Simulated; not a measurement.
# Ru4H4Yb2Mg5Se5, PBE: a self-consistent calculation at fixed positions

Program: an electronic-structure code (development build), plane waves with its own PAW datasets. The cell is a stack of two films. It was generated, and needn't be a real material.

## Input

Lengths are in Å, energies in eV and positions fractional. Keys for the starting density, mixing and convergence are left out.

```yaml
crystal:
  lattice:
    - [3.80674, -0.015644, 0.066242]
    - [-1.916918, 3.32815, -0.082602]
    - [0.4161, -0.358901, 24.016596]
  atoms:
    - { symbol: Ru, position: [0.755707, 0.504012, 0.123948] }
    - { symbol: Ru, position: [0.868536, 0.580701, 0.292222] }
    - { symbol: Ru, position: [0.055314, 0.150773, 0.11648] }
    - { symbol: Ru, position: [0.168437, 0.221733, 0.285645] }
    - { symbol: H, position: [0.068672, 0.164024, 0.043146] }
    - { symbol: H, position: [0.152543, 0.231976, 0.204605] }
    - { symbol: H, position: [0.76666, 0.531218, 0.04265] }
    - { symbol: H, position: [0.764766, 0.498531, 0.197915] }
    - { symbol: Yb, position: [0.465258, 0.783629, 0.034767] }
    - { symbol: Yb, position: [0.435281, 0.838814, 0.194962] }
    - { symbol: Mg, position: [0.033465, 0.057861, 0.370501] }
    - { symbol: Mg, position: [0.669944, 0.375009, 0.495988] }
    - { symbol: Mg, position: [0.372057, 0.727237, 0.632624] }
    - { symbol: Mg, position: [0.971532, 0.069976, 0.765011] }
    - { symbol: Mg, position: [0.685075, 0.38545, 0.900571] }
    - { symbol: Se, position: [0.361479, 0.687182, 0.432585] }
    - { symbol: Se, position: [0.075134, 0.064293, 0.560757] }
    - { symbol: Se, position: [0.757665, 0.410907, 0.692206] }
    - { symbol: Se, position: [0.405584, 0.708173, 0.819075] }
    - { symbol: Se, position: [0.972064, 0.937095, 0.967408] }
kpoints:
  mp_grid: { grid: [6, 5, 1], shift: [0.5, 0.0, 0.0] }
magnetization:
  spin_polarized: false
scf:
  occupations: { method: fermi_dirac }
  lower_state_search: "off"
hamiltonian:
  pseudopotentials: { kind: paw }
  xc: pbe
basis:
  ecutwfc: 420
```

## Result

- Free energy: -88135.0034 eV per cell, -4406.7502 eV per atom (its zero depends on the PAW datasets)
- Energy extrapolated to zero smearing: -88134.8534 eV per cell
- Valence electrons: 246
- k-points at the start of the run: 15
- Spin: not polarised

Electrons near each atom are the smooth valence density's integral over a sphere (radii in Å: Ru 1.40, H 0.66, Yb 1.40, Mg 1.40, Se 1.40). The spheres may overlap, only waves up to 11 Å⁻¹ are summed, and the values aren't ionic charges.

| Atom | Electrons |
|---|---|
| Ru 1 | 16.31 |
| Ru 2 | 16.02 |
| Ru 3 | 16.30 |
| Ru 4 | 16.21 |
| H 5 | 0.74 |
| H 6 | 0.68 |
| H 7 | 0.71 |
| H 8 | 0.70 |
| Yb 9 | 22.61 |
| Yb 10 | 22.47 |
| Mg 11 | 9.66 |
| Mg 12 | 9.02 |
| Mg 13 | 8.97 |
| Mg 14 | 9.18 |
| Mg 15 | 8.85 |
| Se 16 | 15.25 |
| Se 17 | 15.20 |
| Se 18 | 15.24 |
| Se 19 | 15.24 |
| Se 20 | 15.47 |

Long-wave Fourier components of the smooth valence density, as its integral over the cell times exp(-iG·r), in electrons:

| h k l | d, Å | Re | Im |
|---|---|---|---|
| 0 0 1 | 23.998 | 22.2 | -35.1 |
| 0 0 2 | 11.999 | -6.30 | -23.0 |
| 0 0 3 | 7.999 | -0.47 | -7.42 |
| 0 0 4 | 6.000 | 7.53 | -7.69 |
| 0 0 5 | 4.800 | -0.48 | -1.90 |
| 0 0 6 | 4.000 | 9.66 | 14.9 |
| 0 0 7 | 3.428 | 22.0 | 5.02 |
| 0 1 0 | 3.319 | 6.04 | 24.4 |
| 1 -1 0 | 3.312 | 7.42 | 19.4 |
| 0 1 -1 | 3.301 | 4.00 | 24.2 |
| 1 -1 1 | 3.301 | 1.09 | 7.72 |
| 1 0 0 | 3.291 | -1.18 | -3.93 |
| 0 1 1 | 3.275 | 14.8 | 14.7 |
| 1 0 1 | 3.267 | -24.9 | 8.26 |

This state isn't known to be the ground state.
